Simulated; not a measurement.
# CdCl2, r2SCAN: a self-consistent calculation at fixed positions

Program: an electronic-structure code (development build), plane waves with its own PAW datasets. The cell is a known structure type with other elements put in, at an estimated volume. It was generated, and needn't be a real material.

## Input

Lengths are in Å, energies in eV and positions fractional. Keys for the starting density, mixing and convergence are left out.

```yaml
crystal:
  lattice:
    - [0.0, 3.198485, 3.198485]
    - [3.198485, 0.0, 3.198485]
    - [3.198485, 3.198485, 0.0]
  atoms:
    - { symbol: Cd, position: [0.0, 0.0, 0.0] }
    - { symbol: Cl, position: [0.25, 0.25, 0.25] }
    - { symbol: Cl, position: [0.75, 0.75, 0.75] }
kpoints:
  mp_grid: { grid: [5, 5, 5], shift: [0.0, 0.0, 0.0] }
magnetization:
  spin_polarized: false
scf:
  occupations: { method: gaussian, width: 0.0166 }
  lower_state_search: "off"
hamiltonian:
  pseudopotentials: { kind: paw }
  xc: r2scan
basis:
  ecutwfc: 500
```

## Result

- Free energy: -10438.6436 eV per cell, -3479.5479 eV per atom (its zero depends on the PAW datasets)
- Energy extrapolated to zero smearing: -10438.6436 eV per cell
- Valence electrons: 34
- k-points at the start of the run: 10
- Spin: not polarised

Electrons near each atom are the smooth valence density's integral over a sphere (radii in Å: Cd 1.40, Cl 1.28). The spheres may overlap, only waves up to 11 Å⁻¹ are summed, and the values aren't ionic charges.

| Atom | Electrons |
|---|---|
| Cd 1 | 18.44 |
| Cl 2 | 6.27 |
| Cl 3 | 6.27 |

Long-wave Fourier components of the smooth valence density, as the integral over the cell of the density times exp(-iG·r), in electrons:

| h k l | d, Å | Re | Im |
|---|---|---|---|
| 0 0 1 | 3.693 | 15.0 | 0.00 |
| 0 1 0 | 3.693 | 15.0 | 0.00 |
| 1 0 0 | 3.693 | 15.0 | 0.00 |
| 1 1 1 | 3.693 | 15.0 | 0.00 |
| 0 1 1 | 3.199 | 6.24 | 0.00 |
| 1 0 1 | 3.199 | 6.24 | 0.00 |
| 1 1 0 | 3.199 | 6.24 | 0.00 |
| 0 1 -1 | 2.262 | 14.8 | 0.00 |
| 1 0 -1 | 2.262 | 14.8 | 0.00 |
| 1 1 2 | 2.262 | 14.8 | 0.00 |
| 1 2 1 | 2.262 | 14.8 | 0.00 |
| 1 -1 0 | 2.262 | 14.8 | 0.00 |
| 2 1 1 | 2.262 | 14.8 | 0.00 |
| 0 1 2 | 1.929 | 8.91 | 0.00 |

This state isn't known to be the ground state.
